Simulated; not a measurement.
# RhLiO2, r2SCAN0: a self-consistent calculation at fixed positions

Program: an electronic-structure code (development build), plane waves with its own PAW datasets. The cell is strained, with displaced atoms. It was generated, and needn't be a real material.

## Input

Lengths are in Å, energies in eV and positions fractional. Keys for the starting density, mixing and convergence are left out.

```yaml
crystal:
  lattice:
    - [2.920625, 0.033379, -0.037878]
    - [-1.431406, 2.707369, -0.015031]
    - [-1.510462, 0.829418, 4.698193]
  atoms:
    - { symbol: Rh, position: [0.975697, 0.98662, 0.001481], spin: 1.0 }
    - { symbol: Li, position: [0.48889, 0.505702, 0.5006] }
    - { symbol: O, position: [0.24746, 0.728704, 0.774122] }
    - { symbol: O, position: [0.727921, 0.23242, 0.230036] }
kpoints:
  mp_grid: { grid: [4, 4, 2], shift: [0, 0, 0] }
magnetization:
  spin_polarized: true
scf:
  occupations: { method: fermi_dirac }
hamiltonian:
  pseudopotentials: { kind: paw }
  xc: r2scan0
basis:
  ecutwfc: 500
```

## Result

The hybrid ran on the mesh above. Its free energy and density were then corrected to a 7×7×4 mesh, by adding the change that an r2SCAN run showed between the two meshes.

- Free energy: -7755.8376 eV per cell, -1938.9594 eV per atom (its zero depends on the PAW datasets)
- Valence electrons: 32
- k-points at the start of the run: 20
- Spin: collinear, with every site's spin moment under 0.01 μB

Electrons near each atom are the smooth valence density's integral over a sphere (radii in Å: Rh 1.40, Li 1.40, O 0.95). The spheres may overlap, only waves up to 11 Å⁻¹ are summed, and the values aren't ionic charges.

| Atom | Electrons |
|---|---|
| Rh 1 | 16.73 |
| Li 2 | 3.15 |
| O 3 | 5.77 |
| O 4 | 5.78 |

Long-wave Fourier components of the smooth valence density, as the integral over the cell of the density times exp(-iG·r), in electrons:

| h k l | d, Å | Re | Im |
|---|---|---|---|
| 0 0 1 | 4.688 | 12.8 | -0.14 |
| 0 1 0 | 2.686 | 7.77 | 0.87 |
| 1 0 0 | 2.538 | 6.84 | 1.22 |
| 0 1 1 | 2.518 | 2.91 | -0.26 |
| 1 -1 -1 | 2.514 | 6.80 | 0.52 |
| 1 0 -1 | 2.463 | 2.68 | 0.85 |
| 1 -1 0 | 2.390 | 2.65 | 1.10 |
| 0 0 2 | 2.344 | 2.90 | 0.02 |
| 0 1 -1 | 2.180 | 15.7 | 1.55 |
| 1 -1 -2 | 2.075 | 14.7 | 0.67 |
| 1 0 1 | 2.055 | 14.5 | 1.48 |
| 1 0 -2 | 1.942 | 3.67 | 0.86 |
| 0 1 2 | 1.932 | 3.45 | 0.34 |
| 1 -1 1 | 1.880 | 3.51 | 0.28 |

This state isn't known to be the ground state.
